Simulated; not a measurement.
# Ga2H2Ge2Ca2, PBE: a self-consistent calculation at fixed positions

Program: an electronic-structure code (development build), plane waves with its own PAW datasets. The cell is strained, with displaced atoms. It was generated, and needn't be a real material.

## Input

Lengths are in Å, energies in eV and positions fractional. Keys for the starting density, mixing and convergence are left out.

```yaml
crystal:
  lattice:
    - [6.188537, 3.797701, 0.019305]
    - [-1.997722, 3.684903, -0.001437]
    - [0.011991, 0.005005, 4.59725]
  atoms:
    - { symbol: Ga, position: [0.330973, 0.997127, 0.57003] }
    - { symbol: Ga, position: [0.829397, 0.506445, 0.573451] }
    - { symbol: H, position: [0.339314, 0.998433, 0.934133] }
    - { symbol: H, position: [0.823704, 0.476966, 0.936678] }
    - { symbol: Ge, position: [0.165078, 0.499738, 0.426957] }
    - { symbol: Ge, position: [0.670208, 0.995679, 0.423032] }
    - { symbol: Ca, position: [0.998147, 0.019896, 0.001706] }
    - { symbol: Ca, position: [0.499186, 0.49087, 0.001265] }
kpoints:
  mp_grid: { grid: [3, 4, 4], shift: [0.0, 0.0, 0.0] }
magnetization:
  spin_polarized: false
scf:
  occupations: { method: fermi_dirac }
  lower_state_search: "off"
hamiltonian:
  pseudopotentials: { kind: paw }
  xc: pbe
total_charge: -2
basis:
  ecutwfc: 420
```

## Result

- Free energy: -19805.3098 eV per cell, -2475.6637 eV per atom (its zero depends on the PAW datasets)
- Energy extrapolated to zero smearing: -19805.2608 eV per cell
- Valence electrons: 78
- k-points at the start of the run: 26
- Spin: not polarised

Electrons near each atom are the smooth valence density's integral over a sphere (radii in Å: Ga 1.40, H 0.66, Ge 1.40, Ca 1.40). The spheres may overlap, only waves up to 11 Å⁻¹ are summed, and the values aren't ionic charges.

| Atom | Electrons |
|---|---|
| Ga 1 | 12.46 |
| Ga 2 | 12.48 |
| H 3 | 0.70 |
| H 4 | 0.70 |
| Ge 5 | 13.22 |
| Ge 6 | 13.22 |
| Ca 7 | 8.65 |
| Ca 8 | 8.65 |

Long-wave Fourier components of the smooth valence density, as its integral over the cell times exp(-iG·r), in electrons:

| h k l | d, Å | Re | Im |
|---|---|---|---|
| 1 0 0 | 7.250 | 0.18 | 0.38 |
| 0 0 1 | 4.597 | -24.3 | -0.70 |
| 0 1 0 | 4.186 | -0.03 | -0.51 |
| 1 0 1 | 3.892 | -0.18 | 0.07 |
| 1 0 -1 | 3.873 | -0.36 | 0.09 |
| 1 1 0 | 3.712 | -8.48 | -0.62 |
| 2 0 0 | 3.625 | -9.55 | -0.05 |
| 1 -1 0 | 3.544 | -7.83 | 0.49 |
| 0 1 -1 | 3.096 | 0.08 | -1.47 |
| 0 1 1 | 3.094 | -0.11 | -2.26 |
| 1 1 1 | 2.891 | 41.3 | -1.76 |
| 1 1 -1 | 2.885 | 12.0 | -2.25 |
| 2 0 1 | 2.854 | 12.8 | 2.10 |
| 2 0 -1 | 2.839 | 41.2 | 2.24 |

This state isn't known to be the ground state.
